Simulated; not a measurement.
# F4Ni2, a composed functional: a self-consistent calculation at fixed positions

Program: an electronic-structure code (development build), plane waves with its own PAW datasets. The cell is strained, with displaced atoms. It was generated, and needn't be a real material.

## Input

Lengths are in Å, energies in eV and positions fractional. Keys for the starting density, mixing and convergence are left out.

```yaml
crystal:
  lattice:
    - [4.567249, 0.013522, -0.010774]
    - [0.013522, 4.598964, -0.000313]
    - [-0.007145, -0.000208, 3.023106]
  atoms:
    - { symbol: F, position: [0.277425, 0.306196, 0.997924] }
    - { symbol: F, position: [0.188117, 0.787665, 0.52505] }
    - { symbol: F, position: [0.728169, 0.69318, 0.981902] }
    - { symbol: F, position: [0.818533, 0.133738, 0.454106] }
    - { symbol: Ni, position: [0.960625, 0.016835, 0.984667] }
    - { symbol: Ni, position: [0.520851, 0.499886, 0.496759] }
kpoints:
  mp_grid: { grid: [2, 2, 4], shift: [0, 0, 0] }
magnetization:
  spin_polarized: false
scf:
  occupations: { method: fermi_dirac, width: 0.032 }
hamiltonian:
  pseudopotentials: { kind: paw }
  xc: { exchange: pbesol, correlation: pbesol, exx: { coeff: 0.069 } }
total_charge: 2
basis:
  ecutwfc: 420
```

## Result

The hybrid ran on the mesh above. Its free energy and density were then corrected to a 4×4×6 mesh, by adding the change that a PBEsol run showed between the two meshes.

- Free energy: -14828.1224 eV per cell, -2471.3537 eV per atom (its zero depends on the PAW datasets)
- Valence electrons: 62
- k-points at the start of the run: 12
- Spin: not polarised

Electrons near each atom are the smooth valence density's integral over a sphere (radii in Å: F 0.96, Ni 1.38). The spheres may overlap, only waves up to 11 Å⁻¹ are summed, and the values aren't ionic charges.

| Atom | Electrons |
|---|---|
| F 1 | 6.51 |
| F 2 | 6.49 |
| F 3 | 6.58 |
| F 4 | 6.75 |
| Ni 5 | 18.55 |
| Ni 6 | 17.03 |

Long-wave Fourier components of the smooth valence density, as its integral over the cell times exp(-iG·r), in electrons:

| h k l | d, Å | Re | Im |
|---|---|---|---|
| 0 1 0 | 4.599 | 1.20 | -0.17 |
| 1 0 0 | 4.567 | 2.70 | 5.58 |
| 1 1 0 | 3.250 | 28.1 | 2.80 |
| 1 -1 0 | 3.231 | 30.4 | 4.56 |
| 0 0 1 | 3.023 | 0.18 | 0.99 |
| 1 0 -1 | 2.526 | 17.3 | 0.57 |
| 0 1 -1 | 2.526 | 18.7 | -2.90 |
| 0 1 1 | 2.526 | 14.6 | -2.01 |
| 1 0 1 | 2.515 | 19.7 | 2.55 |
| 0 2 0 | 2.300 | 11.6 | -4.88 |
| 2 0 0 | 2.284 | 6.68 | 3.06 |
| 1 1 -1 | 2.217 | -16.1 | 1.47 |
| 1 -1 -1 | 2.211 | 11.6 | 2.56 |
| 1 1 1 | 2.210 | -15.4 | 1.15 |

This state isn't known to be the ground state.
